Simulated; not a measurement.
# AgNMn3C, a composed functional: a self-consistent calculation at fixed positions

Program: an electronic-structure code (development build), plane waves with its own PAW datasets. The cell is a crystal's, with a point defect. It was generated, and needn't be a real material.

## Input

Lengths are in Å, energies in eV and positions fractional. Keys for the starting density, mixing and convergence are left out.

```yaml
crystal:
  lattice:
    - [4.156688, -0.000568, 0.019782]
    - [-0.000568, 4.293396, -0.07627]
    - [0.019782, -0.07627, 4.095741]
  atoms:
    - { symbol: Ag, position: [0.003002, 0.001449, 0.992331] }
    - { symbol: "N", position: [0.495656, 0.501038, 0.493014] }
    - { symbol: Mn, position: [0.997409, 0.508768, 0.509835], spin: 4.5 }
    - { symbol: Mn, position: [0.509031, 0.999419, 0.496624], spin: 4.5 }
    - { symbol: Mn, position: [0.493889, 0.502057, 0.000301], spin: 4.5 }
    - { symbol: C, position: [0.029523, 0.985067, 0.467691] }
kpoints:
  mp_grid: { grid: [3, 3, 3], shift: [0, 0, 0] }
magnetization:
  spin_polarized: true
scf:
  occupations: { method: fermi_dirac }
hamiltonian:
  pseudopotentials: { kind: paw }
  xc:
    exchange: pbe
    correlation: pbe
    exx: [{ coeff: 0.155, omega: 0.716 }, { coeff: 0.095 }]
basis:
  ecutwfc: 420
```

## Result

The hybrid ran on the mesh above. Its free energy and density were then corrected to a 4×4×5 mesh, by adding the change that a PBE run showed between the two meshes.

- Free energy: -19920.8555 eV per cell, -3320.1426 eV per atom (its zero depends on the PAW datasets)
- Valence electrons: 73
- k-points at the start of the run: 14
- Spin: collinear
- Total spin moment of the cell: about 2.7 μB

Electrons near each atom are the smooth valence density's integral over a sphere (radii in Å: Ag 1.40, N 1.02, Mn 1.40, C 1.06). The spheres may overlap, only waves up to 11 Å⁻¹ are summed, and the values aren't ionic charges. The spin moments are the program's own, from other spheres that don't overlap.

| Atom | Electrons | Spin moment, μB |
|---|---|---|
| Ag 1 | 18.52 | -0.03 |
| N 2 | 4.96 | -0.02 |
| Mn 3 | 14.64 | 3.27 |
| Mn 4 | 14.65 | 3.15 |
| Mn 5 | 14.33 | -3.57 |
| C 6 | 3.99 | -0.15 |

Long-wave Fourier components of the smooth valence density, as its integral over the cell times exp(-iG·r), in electrons:

| h k l | d, Å | Re | Im |
|---|---|---|---|
| 0 1 0 | 4.291 | 2.11 | 1.07 |
| 1 0 0 | 4.157 | 2.03 | -0.56 |
| 0 0 1 | 4.094 | -4.08 | 0.39 |
| 0 1 -1 | 3.017 | 3.29 | -0.28 |
| 1 -1 0 | 2.986 | 7.88 | -0.28 |
| 1 1 0 | 2.986 | 7.95 | 0.72 |
| 1 0 1 | 2.931 | 3.21 | 0.31 |
| 0 1 1 | 2.910 | 3.21 | -1.38 |
| 1 0 -1 | 2.903 | 3.34 | -1.97 |
| 1 -1 1 | 2.450 | 32.9 | 0.52 |
| 1 1 -1 | 2.434 | 32.7 | -0.42 |
| 1 1 1 | 2.391 | 32.2 | -1.13 |
| 1 -1 -1 | 2.376 | 32.2 | 1.19 |
| 0 2 0 | 2.146 | 36.9 | -0.97 |

This state isn't known to be the ground state.
